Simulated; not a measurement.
# SnNi2Cu, a composed functional: a self-consistent calculation at fixed positions

Program: an electronic-structure code (development build), plane waves with its own PAW datasets. The cell matches entry 1525446 of the Crystallography Open Database, at 1.021 times its volume per atom.

## Input

Lengths are in Å, energies in eV and positions fractional. Keys for the starting density, mixing and convergence are left out.

```yaml
crystal:
  lattice:
    - [0.0, 2.98692708, 2.98692708]
    - [2.98692708, 0.0, 2.98692708]
    - [2.98692708, 2.98692708, 0.0]
  atoms:
    - { symbol: Sn, position: [0.5, 0.5, 0.5] }
    - { symbol: Ni, position: [0.25, 0.25, 0.25], spin: 2.0 }
    - { symbol: Ni, position: [0.75, 0.75, 0.75], spin: 2.0 }
    - { symbol: Cu, position: [0.0, 0.0, 0.0], spin: 1.0 }
kpoints:
  mp_grid: { grid: [5, 5, 5], shift: [0, 0, 0] }
magnetization:
  spin_polarized: true
scf:
  occupations: { method: fermi_dirac }
hamiltonian:
  pseudopotentials: { kind: paw }
  xc: { preset: r2scan0, exx: 0.336 }
basis:
  ecutwfc: 500
```

## Result

- Free energy: -24350.4065 eV per cell, -6087.6016 eV per atom (its zero depends on the PAW datasets)
- Energy extrapolated to zero smearing: -24350.4045 eV per cell
- Valence electrons: 69
- k-points at the start of the run: 10
- Spin: collinear
- Total spin moment of the cell: about 1.9 μB

Electrons near each atom are the smooth valence density's integral over a sphere (radii in Å: Sn 1.40, Ni 1.38, Cu 1.40). The spheres may overlap, only waves up to 11 Å⁻¹ are summed, and the values aren't ionic charges. The spin moments are the program's own, from other spheres that don't overlap.

| Atom | Electrons | Spin moment, μB |
|---|---|---|
| Sn 1 | 12.64 | 0.01 |
| Ni 2 | 17.81 | 0.98 |
| Ni 3 | 17.81 | 0.98 |
| Cu 4 | 18.88 | 0.01 |

Long-wave Fourier components of the smooth valence density, as its integral over the cell times exp(-iG·r), in electrons:

| h k l | d, Å | Re | Im |
|---|---|---|---|
| 0 0 1 | 3.449 | 6.40 | -0.01 |
| 0 1 0 | 3.449 | 6.40 | -0.01 |
| 1 0 0 | 3.449 | 6.40 | 0.01 |
| 1 1 1 | 3.449 | 6.40 | -0.01 |
| 0 1 1 | 2.987 | -4.41 | 0.01 |
| 1 0 1 | 2.987 | -4.40 | 0.00 |
| 1 1 0 | 2.987 | -4.55 | 0.00 |
| 0 1 -1 | 2.112 | 39.6 | 0.00 |
| 1 0 -1 | 2.112 | 39.6 | 0.01 |
| 1 1 2 | 2.112 | 39.4 | 0.00 |
| 1 2 1 | 2.112 | 39.6 | -0.01 |
| 1 -1 0 | 2.112 | 39.4 | 0.00 |
| 2 1 1 | 2.112 | 39.6 | 0.00 |
| 0 1 2 | 1.801 | 6.02 | 0.02 |

This state isn't known to be the ground state.
